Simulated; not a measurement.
# Si4Dy2Au4, r2SCAN: a self-consistent calculation at fixed positions

Program: an electronic-structure code (development build), plane waves with its own PAW datasets. The cell matches entry 1510391 of the Crystallography Open Database, at 1.020 times its volume per atom.

## Input

Lengths are in Å, energies in eV and positions fractional. Keys for the starting density, mixing and convergence are left out.

```yaml
crystal:
  lattice:
    - [0.0, 4.2452011, 0.0]
    - [2.12260055, -2.12260055, 5.10772773]
    - [-4.2452011, 0.0, 10.21545547]
  atoms:
    - { symbol: Si, position: [0.195, 0.39, 0.195] }
    - { symbol: Si, position: [0.695, 0.39, 0.695] }
    - { symbol: Si, position: [0.305, 0.61, 0.305] }
    - { symbol: Si, position: [0.805, 0.61, 0.805] }
    - { symbol: Dy, position: [0.0, 0.0, 0.0] }
    - { symbol: Dy, position: [0.5, 0.0, 0.5] }
    - { symbol: Au, position: [0.125, 0.25, 0.625] }
    - { symbol: Au, position: [0.625, 0.25, 0.125] }
    - { symbol: Au, position: [0.375, 0.75, 0.875] }
    - { symbol: Au, position: [0.875, 0.75, 0.375] }
kpoints:
  mp_grid: { grid: [5, 5, 3], shift: [0.0, 0.0, 0.0] }
magnetization:
  spin_polarized: true
scf:
  occupations: { method: fermi_dirac, width: 0.0577 }
hamiltonian:
  pseudopotentials: { kind: paw }
  xc: r2scan
basis:
  ecutwfc: 500
```

## Result

- Free energy: -76452.7292 eV per cell, -7645.2729 eV per atom (its zero depends on the PAW datasets)
- Energy extrapolated to zero smearing: -76452.6921 eV per cell
- Valence electrons: 132
- k-points at the start of the run: 24
- Spin: collinear
- Total spin moment of the cell: about 9.4 μB

Electrons near each atom are the smooth valence density's integral over a sphere (radii in Å: Si 1.40, Dy 1.40, Au 1.40). The spheres may overlap, only waves up to 11 Å⁻¹ are summed, and the values aren't ionic charges. The spin moments are the program's own, from other spheres that don't overlap.

| Atom | Electrons | Spin moment, μB |
|---|---|---|
| Si 1 | 3.66 | -0.01 |
| Si 2 | 3.66 | -0.01 |
| Si 3 | 3.66 | -0.01 |
| Si 4 | 3.66 | -0.01 |
| Dy 5 | 17.74 | 4.69 |
| Dy 6 | 17.74 | 4.69 |
| Au 7 | 18.08 | 0.00 |
| Au 8 | 18.08 | 0.00 |
| Au 9 | 18.08 | 0.00 |
| Au 10 | 18.08 | 0.00 |

Long-wave Fourier components of the smooth valence density, as its integral over the cell times exp(-iG·r), in electrons:

| h k l | d, Å | Re | Im |
|---|---|---|---|
| 0 1 2 | 5.108 | -28.6 | 0.00 |
| 0 0 2 | 3.920 | 23.6 | 0.00 |
| 1 0 1 | 3.920 | 23.6 | 0.00 |
| 1 -1 -1 | 3.920 | 23.6 | 0.00 |
| 0 1 0 | 3.920 | 23.6 | 0.00 |
| 1 0 -1 | 3.002 | -17.6 | 0.00 |
| 1 -1 1 | 3.002 | -17.6 | 0.00 |
| 0 1 4 | 2.656 | 24.0 | 0.00 |
| 1 1 3 | 2.656 | 24.0 | 0.00 |
| 1 -2 -3 | 2.656 | 24.0 | 0.00 |
| 0 2 2 | 2.656 | 24.0 | 0.00 |
| 1 0 3 | 2.588 | 63.4 | 0.00 |
| 1 -1 -3 | 2.588 | 63.4 | 0.00 |
| 1 1 1 | 2.588 | 63.4 | 0.00 |

This state isn't known to be the ground state. An open f shell has many self-consistent states, and a run often ends in a higher one.
